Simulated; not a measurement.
# Cd2I4, LDA +U with spin-orbit coupling: a self-consistent calculation at fixed positions

Program: an electronic-structure code (development build), plane waves with its own PAW datasets. The cell is strained, with displaced atoms. It was generated, and needn't be a real material.

## Input

Lengths are in Å, energies in eV and positions fractional. Keys for the starting density, mixing and convergence are left out.

```yaml
crystal:
  lattice:
    - [4.352718, 0.000485, -0.020225]
    - [-2.175939, 3.817568, 0.03562]
    - [-0.065206, 0.094959, 14.003862]
  atoms:
    - { symbol: Cd, position: [0.305224, 0.637989, 0.998366] }
    - { symbol: Cd, position: [0.638703, 0.328781, 0.490479] }
    - { symbol: I, position: [0.325116, 0.66897, 0.376233] }
    - { symbol: I, position: [0.666237, 0.320188, 0.873053] }
    - { symbol: I, position: [0.988351, 0.999258, 0.624467] }
    - { symbol: I, position: [0.002205, 0.99087, 0.1246] }
kpoints:
  mp_grid: { grid: [5, 5, 2], shift: [0.5, 0.5, 0.5] }
magnetization:
  noncollinear: true
  spin_orbit: true
scf:
  occupations: { method: fermi_dirac, width: 0.0245 }
hamiltonian:
  pseudopotentials: { kind: paw_fr }
  xc: lda
  hubbard:
    projectors: all-electron-ortho-atomic
    sites: [{ species: Cd, l: d, u: 7.51, j: 0.32 }]
    double_counting: amf
basis:
  ecutwfc: 420
```

## Result

- Free energy: -45678.9384 eV per cell, -7613.1564 eV per atom (its zero depends on the PAW datasets)
- Energy extrapolated to zero smearing: -45678.9384 eV per cell
- Valence electrons: 108
- k-points at the start of the run: 25
- Spin: spinor wavefunctions, with every site's spin moment under 0.01 μB

Electrons near each atom are the smooth valence density's integral over a sphere (radii in Å: Cd 1.40, I 1.40). The spheres may overlap, only waves up to 11 Å⁻¹ are summed, and the values aren't ionic charges.

| Atom | Electrons |
|---|---|
| Cd 1 | 18.52 |
| Cd 2 | 18.54 |
| I 3 | 15.06 |
| I 4 | 15.04 |
| I 5 | 15.03 |
| I 6 | 15.04 |

Eigenvalues of the Hubbard occupation matrices (spin and orbital together):

- Cd 1 4d: 1.00 1.00 1.00 1.00 1.00 1.00 1.00 1.00 1.00 1.00
- Cd 2 4d: 1.00 1.00 1.00 1.00 1.00 1.00 1.00 1.00 1.00 1.00

Long-wave Fourier components of the smooth valence density, as its integral over the cell times exp(-iG·r), in electrons:

| h k l | d, Å | Re | Im |
|---|---|---|---|
| 0 0 1 | 14.002 | -0.21 | -0.72 |
| 0 0 2 | 7.001 | 36.5 | 2.49 |
| 0 0 3 | 4.668 | -0.33 | -2.95 |
| 0 1 0 | 3.817 | -4.10 | -1.44 |
| 1 0 0 | 3.782 | -2.52 | -2.27 |
| 1 -1 0 | 3.781 | -2.72 | -0.87 |
| 0 1 1 | 3.696 | 12.4 | 11.1 |
| 0 1 -1 | 3.671 | -16.4 | 9.57 |
| 1 -1 -1 | 3.664 | -13.6 | 12.0 |
| 1 0 -1 | 3.652 | 18.7 | -11.8 |
| 1 0 1 | 3.650 | -10.2 | -11.7 |
| 1 -1 1 | 3.637 | 9.62 | 12.1 |
| 0 0 4 | 3.501 | -16.6 | 3.63 |
| 0 1 2 | 3.371 | -13.6 | -34.5 |

This state isn't known to be the ground state.
